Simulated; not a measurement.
# Sr2Au2Bi2Pt4Eu2, PBE: a self-consistent calculation at fixed positions

Program: an electronic-structure code (development build), plane waves with its own PAW datasets. The cell is a stack of two films. It was generated, and needn't be a real material.

## Input

Lengths are in Å, energies in eV and positions fractional. Keys for the starting density, mixing and convergence are left out.

```yaml
crystal:
  lattice:
    - [5.18378, 0.033001, -0.056457]
    - [2.56331, -4.441199, -0.113497]
    - [-0.148681, 0.259293, 13.865011]
  atoms:
    - { symbol: Sr, position: [0.016928, 0.183916, 0.357619] }
    - { symbol: Sr, position: [0.435585, 0.482815, 0.074225] }
    - { symbol: Au, position: [0.717336, 0.814168, 0.21441] }
    - { symbol: Au, position: [0.722546, 0.845812, 0.497195] }
    - { symbol: Bi, position: [0.046564, 0.171198, 0.074629] }
    - { symbol: Bi, position: [0.433971, 0.461006, 0.3635] }
    - { symbol: Pt, position: [0.623444, 0.791446, 0.907786] }
    - { symbol: Pt, position: [0.122342, 0.830769, 0.911507] }
    - { symbol: Pt, position: [0.633871, 0.321343, 0.898276] }
    - { symbol: Pt, position: [0.429166, 0.669851, 0.728625] }
    - { symbol: Eu, position: [0.786719, 0.006656, 0.672051] }
    - { symbol: Eu, position: [0.097868, 0.30388, 0.778678] }
kpoints:
  mp_grid: { grid: [4, 4, 2], shift: [0.0, 0.0, 0.5] }
magnetization:
  spin_polarized: false
scf:
  occupations: { method: fermi_dirac }
  lower_state_search: "off"
hamiltonian:
  pseudopotentials: { kind: paw }
  xc: pbe
basis:
  ecutwfc: 420
```

## Result

- Free energy: -125793.1322 eV per cell, -10482.7610 eV per atom (its zero depends on the PAW datasets)
- Energy extrapolated to zero smearing: -125792.2416 eV per cell
- Valence electrons: 194
- k-points at the start of the run: 16
- Spin: not polarised

Electrons near each atom are the smooth valence density's integral over a sphere (radii in Å: Sr 1.40, Au 1.40, Bi 1.40, Pt 1.40, Eu 1.40). The spheres may overlap, only waves up to 11 Å⁻¹ are summed, and the values aren't ionic charges.

| Atom | Electrons |
|---|---|
| Sr 1 | 8.19 |
| Sr 2 | 8.35 |
| Au 3 | 17.66 |
| Au 4 | 17.77 |
| Bi 5 | 12.97 |
| Bi 6 | 12.95 |
| Pt 7 | 17.19 |
| Pt 8 | 17.25 |
| Pt 9 | 17.35 |
| Pt 10 | 16.95 |
| Eu 11 | 14.87 |
| Eu 12 | 14.86 |

Long-wave Fourier components of the smooth valence density, as its integral over the cell times exp(-iG·r), in electrons:

| h k l | d, Å | Re | Im |
|---|---|---|---|
| 0 0 1 | 13.855 | 28.1 | 29.7 |
| 0 0 2 | 6.928 | -8.77 | 30.6 |
| 0 0 3 | 4.618 | -3.23 | 0.96 |
| 1 0 0 | 4.506 | -14.0 | 28.5 |
| 0 1 0 | 4.455 | 11.0 | 20.8 |
| 1 1 0 | 4.454 | 9.72 | -0.27 |
| 0 1 -1 | 4.289 | -0.86 | -7.61 |
| 1 1 -1 | 4.288 | 13.6 | -33.4 |
| 1 0 1 | 4.285 | 7.15 | -13.3 |
| 1 0 -1 | 4.285 | -1.11 | -8.75 |
| 0 1 1 | 4.195 | -8.82 | -2.16 |
| 1 1 1 | 4.194 | 21.3 | -1.84 |
| 0 1 -2 | 3.814 | 7.30 | 16.3 |
| 1 1 -2 | 3.813 | 0.08 | -6.02 |

This state isn't known to be the ground state.
